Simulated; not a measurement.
# V2Na2Te2, a composed functional: a self-consistent calculation at fixed positions

Program: an electronic-structure code (development build), plane waves with its own PAW datasets. The cell is a known structure type with other elements put in, at an estimated volume. It was generated, and needn't be a real material.

## Input

Lengths are in Å, energies in eV and positions fractional. Keys for the starting density, mixing and convergence are left out.

```yaml
crystal:
  lattice:
    - [4.417461, 0.0, 0.0]
    - [0.0, 4.417461, 0.0]
    - [0.0, 0.0, 7.170809]
  atoms:
    - { symbol: V, position: [0.75, 0.25, 0.5], spin: 2.0 }
    - { symbol: V, position: [0.25, 0.75, 0.5], spin: 2.0 }
    - { symbol: Na, position: [0.25, 0.25, 0.166] }
    - { symbol: Na, position: [0.75, 0.75, 0.834] }
    - { symbol: Te, position: [0.25, 0.25, 0.723] }
    - { symbol: Te, position: [0.75, 0.75, 0.277] }
kpoints:
  mp_grid: { grid: [4, 4, 3], shift: [0, 0, 0] }
magnetization:
  spin_polarized: true
scf:
  occupations: { method: fermi_dirac }
hamiltonian:
  pseudopotentials: { kind: paw }
  xc: { exchange: pbe, correlation: pbe, exx: { coeff: 0.214 } }
basis:
  ecutwfc: 420
```

## Result

- Free energy: -22765.0602 eV per cell, -3794.1767 eV per atom (its zero depends on the PAW datasets)
- Energy extrapolated to zero smearing: -22765.0531 eV per cell
- Valence electrons: 76
- k-points at the start of the run: 12
- Spin: collinear
- Total spin moment of the cell: about 0.0 μB

Electrons near each atom are the smooth valence density's integral over a sphere (radii in Å: V 1.40, Na 1.40, Te 1.40). The spheres may overlap, only waves up to 11 Å⁻¹ are summed, and the values aren't ionic charges. The spin moments are the program's own, from other spheres that don't overlap.

| Atom | Electrons | Spin moment, μB |
|---|---|---|
| V 1 | 12.07 | 2.58 |
| V 2 | 12.07 | -2.58 |
| Na 3 | 8.30 | 0.00 |
| Na 4 | 8.30 | 0.00 |
| Te 5 | 14.31 | 0.00 |
| Te 6 | 14.31 | 0.00 |

Long-wave Fourier components of the smooth valence density, as its integral over the cell times exp(-iG·r), in electrons:

| h k l | d, Å | Re | Im |
|---|---|---|---|
| 0 0 1 | 7.171 | -20.3 | 0.00 |
| 0 1 1 | 3.761 | 9.53 | 0.00 |
| 0 1 -1 | 3.761 | -9.53 | 0.00 |
| 1 0 1 | 3.761 | 9.53 | 0.00 |
| 1 0 -1 | 3.761 | -9.53 | 0.00 |
| 0 0 2 | 3.585 | -8.66 | 0.00 |
| 1 1 0 | 3.124 | -15.9 | 0.00 |
| 1 -1 0 | 3.124 | 15.9 | 0.00 |
| 1 1 1 | 2.864 | -19.7 | 0.00 |
| 1 1 -1 | 2.864 | -19.7 | 0.00 |
| 1 -1 1 | 2.864 | 19.7 | 0.00 |
| 1 -1 -1 | 2.864 | 19.7 | 0.00 |
| 0 1 2 | 2.784 | -16.9 | 0.00 |
| 0 1 -2 | 2.784 | 16.9 | 0.00 |

This state isn't known to be the ground state.
